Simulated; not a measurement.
# Ni2As2, r2SCAN: a self-consistent calculation at fixed positions

Program: an electronic-structure code (development build), plane waves with its own PAW datasets. The cell is a known structure type with other elements put in, at an estimated volume. It was generated, and needn't be a real material.

## Input

Lengths are in Å, energies in eV and positions fractional. Keys for the starting density, mixing and convergence are left out.

```yaml
crystal:
  lattice:
    - [2.55780842, 2.55780842, 0.0]
    - [-2.55780842, 2.55780842, 0.0]
    - [0.0, 0.0, 5.11561684]
  atoms:
    - { symbol: Ni, position: [0.0, 0.0, 0.0], spin: 0.88 }
    - { symbol: Ni, position: [0.5, 0.5, 0.5], spin: 0.88 }
    - { symbol: As, position: [0.0, 0.0, 0.5], spin: 0.6 }
    - { symbol: As, position: [0.5, 0.5, 0.0], spin: 0.6 }
kpoints:
  mp_grid: { grid: [5, 5, 4], shift: [0.5, 0.5, 0.5] }
magnetization:
  spin_polarized: true
scf:
  occupations: { method: fermi_dirac, width: 0.0265 }
  lower_state_search: "off"
hamiltonian:
  pseudopotentials: { kind: paw }
  xc: r2scan
basis:
  ecutwfc: 500
```

## Result

- Free energy: -21419.3363 eV per cell, -5354.8341 eV per atom (its zero depends on the PAW datasets)
- Valence electrons: 66
- Spin: collinear
- Total spin moment of the cell: about 0.9 μB

Electrons near each atom are the smooth valence density's integral over a sphere (radii in Å: Ni 1.38, As 1.40). The spheres may overlap, only waves up to 11 Å⁻¹ are summed, and the values aren't ionic charges. The spin moments are the program's own, from other spheres that don't overlap.

| Atom | Electrons | Spin moment, μB |
|---|---|---|
| Ni 1 | 17.50 | 0.50 |
| Ni 2 | 17.50 | 0.50 |
| As 3 | 14.08 | -0.02 |
| As 4 | 14.08 | -0.02 |

Long-wave Fourier components of the smooth valence density, as the integral over the cell of the density times exp(-iG·r), in electrons:

| h k l | d, Å | Re | Im |
|---|---|---|---|
| 0 1 1 | 2.954 | 7.16 | 0.00 |
| 0 1 -1 | 2.954 | 7.16 | 0.00 |
| 1 0 1 | 2.954 | 7.16 | 0.00 |
| 1 0 -1 | 2.954 | 7.16 | 0.00 |
| 0 0 2 | 2.558 | 42.8 | 0.00 |
| 1 1 0 | 2.558 | 42.7 | 0.00 |
| 1 -1 0 | 2.558 | 42.7 | 0.00 |
| 0 2 0 | 1.809 | 32.0 | 0.00 |
| 1 1 2 | 1.809 | 32.1 | 0.00 |
| 1 1 -2 | 1.809 | 32.1 | 0.00 |
| 1 -1 2 | 1.809 | 32.1 | 0.00 |
| 1 -1 -2 | 1.809 | 32.1 | 0.00 |
| 2 0 0 | 1.809 | 32.0 | 0.00 |
| 0 1 3 | 1.542 | 5.76 | 0.00 |

This state isn't known to be the ground state.
